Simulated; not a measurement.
# HgO2K2, r2SCAN: a self-consistent calculation at fixed positions

Program: an electronic-structure code (development build), plane waves with its own PAW datasets. The cell matches entry 1540108 of the Crystallography Open Database, at 0.973 times its volume per atom.

## Input

Lengths are in Å, energies in eV and positions fractional. Keys for the starting density, mixing and convergence are left out.

```yaml
crystal:
  lattice:
    - [0.0, 3.883867, 0.0]
    - [3.883867, 0.0, 0.0]
    - [1.941933, 1.941933, -6.922596]
  atoms:
    - { symbol: Hg, position: [0.0, 0.0, 0.0] }
    - { symbol: O, position: [0.1399, 0.1399, 0.7202] }
    - { symbol: O, position: [0.8601, 0.8601, 0.2798] }
    - { symbol: K, position: [0.3302, 0.3302, 0.3396] }
    - { symbol: K, position: [0.6698, 0.6698, 0.6604] }
kpoints:
  mp_grid: { grid: [5, 5, 3], shift: [0.0, 0.0, 0.5] }
magnetization:
  spin_polarized: false
scf:
  occupations: { method: fermi_dirac }
  lower_state_search: "off"
hamiltonian:
  pseudopotentials: { kind: paw }
  xc: r2scan
basis:
  ecutwfc: 500
```

## Result

- Free energy: -18050.7085 eV per cell, -3610.1417 eV per atom (its zero depends on the PAW datasets)
- Energy extrapolated to zero smearing: -18050.7085 eV per cell
- Valence electrons: 50
- k-points at the start of the run: 24
- Spin: not polarised

Electrons near each atom are the smooth valence density's integral over a sphere (radii in Å: Hg 1.40, O 0.95, K 1.40). The spheres may overlap, only waves up to 11 Å⁻¹ are summed, and the values aren't ionic charges.

| Atom | Electrons |
|---|---|
| Hg 1 | 18.97 |
| O 2 | 5.65 |
| O 3 | 5.65 |
| K 4 | 7.88 |
| K 5 | 7.88 |

Long-wave Fourier components of the smooth valence density, as its integral over the cell times exp(-iG·r), in electrons:

| h k l | d, Å | Re | Im |
|---|---|---|---|
| 0 0 1 | 6.923 | 7.46 | 0.00 |
| 0 1 0 | 3.740 | 15.3 | 0.00 |
| 1 0 0 | 3.740 | 15.3 | 0.00 |
| 0 1 1 | 3.740 | 15.3 | 0.00 |
| 1 0 1 | 3.740 | 15.3 | 0.00 |
| 0 0 2 | 3.461 | -0.52 | 0.00 |
| 0 1 2 | 2.972 | 14.5 | 0.00 |
| 0 1 -1 | 2.972 | 14.5 | 0.00 |
| 1 0 2 | 2.972 | 14.5 | 0.00 |
| 1 0 -1 | 2.972 | 14.5 | 0.00 |
| 1 1 1 | 2.746 | 29.2 | 0.00 |
| 1 -1 0 | 2.746 | 29.2 | 0.00 |
| 1 1 0 | 2.553 | 4.58 | 0.00 |
| 1 1 2 | 2.553 | 4.58 | 0.00 |

This state isn't known to be the ground state.
